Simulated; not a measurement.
# V2Ge2O6, PBE +U: a self-consistent calculation at fixed positions

Program: an electronic-structure code (development build), plane waves with its own PAW datasets. The cell is a known structure type with other elements put in, at an estimated volume. It was generated, and needn't be a real material.

## Input

Lengths are in Å, energies in eV and positions fractional. Keys for the starting density, mixing and convergence are left out.

```yaml
crystal:
  lattice:
    - [5.11636747, 0.0, 0.0]
    - [-2.55818424, 4.43090717, 0.0]
    - [-2.55818424, 1.47696872, 5.59797406]
  atoms:
    - { symbol: V, position: [0.0, 0.0, 0.0], spin: 2.0 }
    - { symbol: V, position: [0.5, 0.5, 0.5], spin: 2.0 }
    - { symbol: Ge, position: [0.25, 0.75, 0.75] }
    - { symbol: Ge, position: [0.75, 0.25, 0.25] }
    - { symbol: O, position: [0.52427, 0.75, 0.75] }
    - { symbol: O, position: [0.25, 0.02427, 0.75] }
    - { symbol: O, position: [0.97573, 0.47573, 0.75] }
    - { symbol: O, position: [0.47573, 0.25, 0.25] }
    - { symbol: O, position: [0.75, 0.97573, 0.25] }
    - { symbol: O, position: [0.02427, 0.52427, 0.25] }
kpoints:
  mp_grid: { grid: [4, 4, 3], shift: [0.5, 0.5, 0.5] }
magnetization:
  spin_polarized: true
scf:
  occupations: { method: fermi_dirac }
  lower_state_search: "off"
hamiltonian:
  pseudopotentials: { kind: paw }
  xc: pbe
  hubbard:
    projectors: all-electron-ortho-atomic
    sites: [{ species: V, l: d, u_eff: 3.31 }]
basis:
  ecutwfc: 420
```

## Result

- Free energy: -17797.5700 eV per cell, -1779.7570 eV per atom (its zero depends on the PAW datasets)
- Energy extrapolated to zero smearing: -17797.5700 eV per cell
- Valence electrons: 90
- k-points at the start of the run: 16
- Spin: collinear
- Total spin moment of the cell: about 6.0 μB

Electrons near each atom are the smooth valence density's integral over a sphere (radii in Å: V 1.40, Ge 1.40, O 0.95). The spheres may overlap, only waves up to 11 Å⁻¹ are summed, and the values aren't ionic charges. The spin moments are the program's own, from other spheres that don't overlap.

| Atom | Electrons | Spin moment, μB |
|---|---|---|
| V 1 | 11.63 | 2.46 |
| V 2 | 11.63 | 2.46 |
| Ge 3 | 19.41 | 0.00 |
| Ge 4 | 19.41 | 0.00 |
| O 5 | 6.20 | -0.01 |
| O 6 | 6.20 | -0.01 |
| O 7 | 6.20 | -0.01 |
| O 8 | 6.20 | -0.01 |
| O 9 | 6.20 | -0.01 |
| O 10 | 6.20 | -0.01 |

Long-wave Fourier components of the smooth valence density, as its integral over the cell times exp(-iG·r), in electrons:

| h k l | d, Å | Re | Im |
|---|---|---|---|
| 0 1 1 | 3.919 | -9.35 | 0.00 |
| 1 0 -1 | 3.919 | -9.35 | 0.00 |
| 1 -1 0 | 3.919 | -9.35 | 0.00 |
| 0 1 -1 | 3.048 | 42.4 | 0.00 |
| 1 0 1 | 3.048 | 42.4 | 0.00 |
| 1 -1 -2 | 3.048 | 42.4 | 0.00 |
| 0 0 2 | 2.799 | -29.0 | 0.00 |
| 1 1 0 | 2.558 | 21.8 | 0.00 |
| 1 -2 -1 | 2.558 | 21.8 | 0.00 |
| 2 -1 -1 | 2.558 | 21.8 | 0.00 |
| 1 1 1 | 2.327 | 16.9 | 0.00 |
| 1 1 -1 | 2.327 | -16.9 | 0.00 |
| 1 -2 0 | 2.327 | 16.9 | 0.00 |
| 1 -2 -2 | 2.327 | -16.9 | 0.00 |

This state isn't known to be the ground state.
